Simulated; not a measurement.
# O4C4H2Li2, a composed functional: a self-consistent calculation at fixed positions

Program: an electronic-structure code (development build), plane waves with its own PAW datasets. The cell is strained, with displaced atoms. It was generated, and needn't be a real material.

## Input

Lengths are in Å, energies in eV and positions fractional. Keys for the starting density, mixing and convergence are left out.

```yaml
crystal:
  lattice:
    - [3.406741, 0.079228, -0.060814]
    - [1.101903, 4.786645, 0.104199]
    - [0.35646, 1.824995, 7.542101]
  atoms:
    - { symbol: O, position: [0.888281, 0.839874, 0.712783] }
    - { symbol: O, position: [0.110747, 0.176575, 0.270045] }
    - { symbol: O, position: [0.583062, 0.296924, 0.615124] }
    - { symbol: O, position: [0.411719, 0.739431, 0.356867] }
    - { symbol: C, position: [0.789156, 0.050885, 0.743184] }
    - { symbol: C, position: [0.206374, 0.948733, 0.253845] }
    - { symbol: C, position: [0.940492, 0.07641, 0.924124] }
    - { symbol: C, position: [0.058561, 0.909728, 0.06402] }
    - { symbol: H, position: [0.890312, 0.322662, 0.939551] }
    - { symbol: H, position: [0.08738, 0.673955, 0.05389] }
    - { symbol: Li, position: [0.426681, 0.681448, 0.645401] }
    - { symbol: Li, position: [0.505207, 0.345432, 0.381285] }
kpoints:
  mp_grid: { grid: [5, 4, 3], shift: [0.0, 0.5, 0.0] }
magnetization:
  spin_polarized: false
scf:
  occupations: { method: fermi_dirac }
  lower_state_search: "off"
hamiltonian:
  pseudopotentials: { kind: paw }
  xc:
    exchange: { pbe: { weight: 1.0, kappa: 0.477, mu: 0.217 } }
    correlation: lyp
basis:
  ecutwfc: 420
```

## Result

- Free energy: -3700.1485 eV per cell, -308.3457 eV per atom (its zero depends on the PAW datasets)
- Energy extrapolated to zero smearing: -3700.1485 eV per cell
- Valence electrons: 48
- k-points at the start of the run: 30
- Spin: not polarised

Electrons near each atom are the smooth valence density's integral over a sphere (radii in Å: O 0.95, C 1.06, H 0.66, Li 1.40). The spheres may overlap, only waves up to 11 Å⁻¹ are summed, and the values aren't ionic charges.

| Atom | Electrons |
|---|---|
| O 1 | 6.28 |
| O 2 | 6.20 |
| O 3 | 5.82 |
| O 4 | 6.08 |
| C 5 | 5.92 |
| C 6 | 6.39 |
| C 7 | 4.80 |
| C 8 | 4.75 |
| H 9 | 0.74 |
| H 10 | 0.79 |
| Li 11 | 3.35 |
| Li 12 | 3.76 |

Long-wave Fourier components of the smooth valence density, as its integral over the cell times exp(-iG·r), in electrons:

| h k l | d, Å | Re | Im |
|---|---|---|---|
| 0 0 1 | 7.497 | -5.48 | -0.28 |
| 0 1 0 | 4.598 | 11.2 | 0.27 |
| 0 1 1 | 4.471 | 5.36 | 0.49 |
| 0 0 2 | 3.749 | -10.4 | -0.84 |
| 0 1 -1 | 3.532 | 6.18 | 0.45 |
| 0 1 2 | 3.365 | -6.41 | -0.98 |
| 1 0 0 | 3.301 | 2.56 | -0.81 |
| 1 1 0 | 3.063 | 14.2 | 0.11 |
| 1 0 -1 | 3.058 | 25.2 | -0.45 |
| 1 1 1 | 2.989 | -15.5 | 0.41 |
| 1 0 1 | 2.986 | -1.85 | 0.34 |
| 1 1 -1 | 2.703 | 12.1 | -1.68 |
| 0 1 -2 | 2.594 | -4.74 | -1.55 |
| 1 1 2 | 2.558 | 9.22 | 1.22 |

This state isn't known to be the ground state.
